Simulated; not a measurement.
# GeI2Zr2, r2SCAN: a self-consistent calculation at fixed positions

Program: an electronic-structure code (development build), plane waves with its own PAW datasets. The cell is a known structure type with other elements put in, at an estimated volume, with no exact symmetry. It was generated, and needn't be a real material.

## Input

Lengths are in Å, energies in eV and positions fractional. Keys for the starting density, mixing and convergence are left out.

```yaml
crystal:
  lattice:
    - [3.83549226, -0.07324371, 0.0329632]
    - [-1.98117656, 3.58386614, -0.04716914]
    - [0.08048642, -0.08652268, 10.06672338]
  atoms:
    - { symbol: Ge, position: [0.97806, 0.997905, 0.500034] }
    - { symbol: I, position: [0.295163, 0.659252, 0.85878] }
    - { symbol: I, position: [0.686259, 0.318456, 0.163105] }
    - { symbol: Zr, position: [0.345169, 0.665312, 0.34532] }
    - { symbol: Zr, position: [0.635099, 0.315925, 0.664744] }
kpoints:
  mp_grid: { grid: [5, 5, 2], shift: [0.0, 0.0, 0.0] }
magnetization:
  spin_polarized: false
scf:
  occupations: { method: fermi_dirac }
  lower_state_search: "off"
hamiltonian:
  pseudopotentials: { kind: paw }
  xc: r2scan
basis:
  ecutwfc: 500
```

## Result

- Free energy: -27753.2802 eV per cell, -5550.6560 eV per atom (its zero depends on the PAW datasets)
- Energy extrapolated to zero smearing: -27753.2398 eV per cell
- Valence electrons: 72
- k-points at the start of the run: 26
- Spin: not polarised

Electrons near each atom are the smooth valence density's integral over a sphere (radii in Å: Ge 1.40, I 1.40, Zr 1.40). The spheres may overlap, only waves up to 11 Å⁻¹ are summed, and the values aren't ionic charges.

| Atom | Electrons |
|---|---|
| Ge 1 | 13.22 |
| I 2 | 15.18 |
| I 3 | 15.20 |
| Zr 4 | 9.95 |
| Zr 5 | 9.84 |

Long-wave Fourier components of the smooth valence density, as its integral over the cell times exp(-iG·r), in electrons:

| h k l | d, Å | Re | Im |
|---|---|---|---|
| 0 0 1 | 10.065 | -6.93 | -0.89 |
| 0 0 2 | 5.032 | -4.46 | 1.76 |
| 0 1 0 | 3.545 | -6.67 | -0.99 |
| 1 -1 0 | 3.425 | -10.3 | 1.48 |
| 0 1 -1 | 3.361 | -7.38 | 0.58 |
| 0 0 3 | 3.355 | -18.2 | 3.14 |
| 0 1 1 | 3.326 | -19.2 | 0.20 |
| 1 0 0 | 3.321 | -5.11 | 0.48 |
| 1 -1 1 | 3.265 | -18.9 | 0.09 |
| 1 -1 -1 | 3.220 | -12.0 | -1.25 |
| 1 0 1 | 3.160 | -1.88 | -1.61 |
| 1 0 -1 | 3.148 | -17.8 | -2.81 |
| 0 1 -2 | 2.921 | 39.9 | 5.53 |
| 0 1 2 | 2.876 | -10.3 | 1.01 |

This state isn't known to be the ground state.
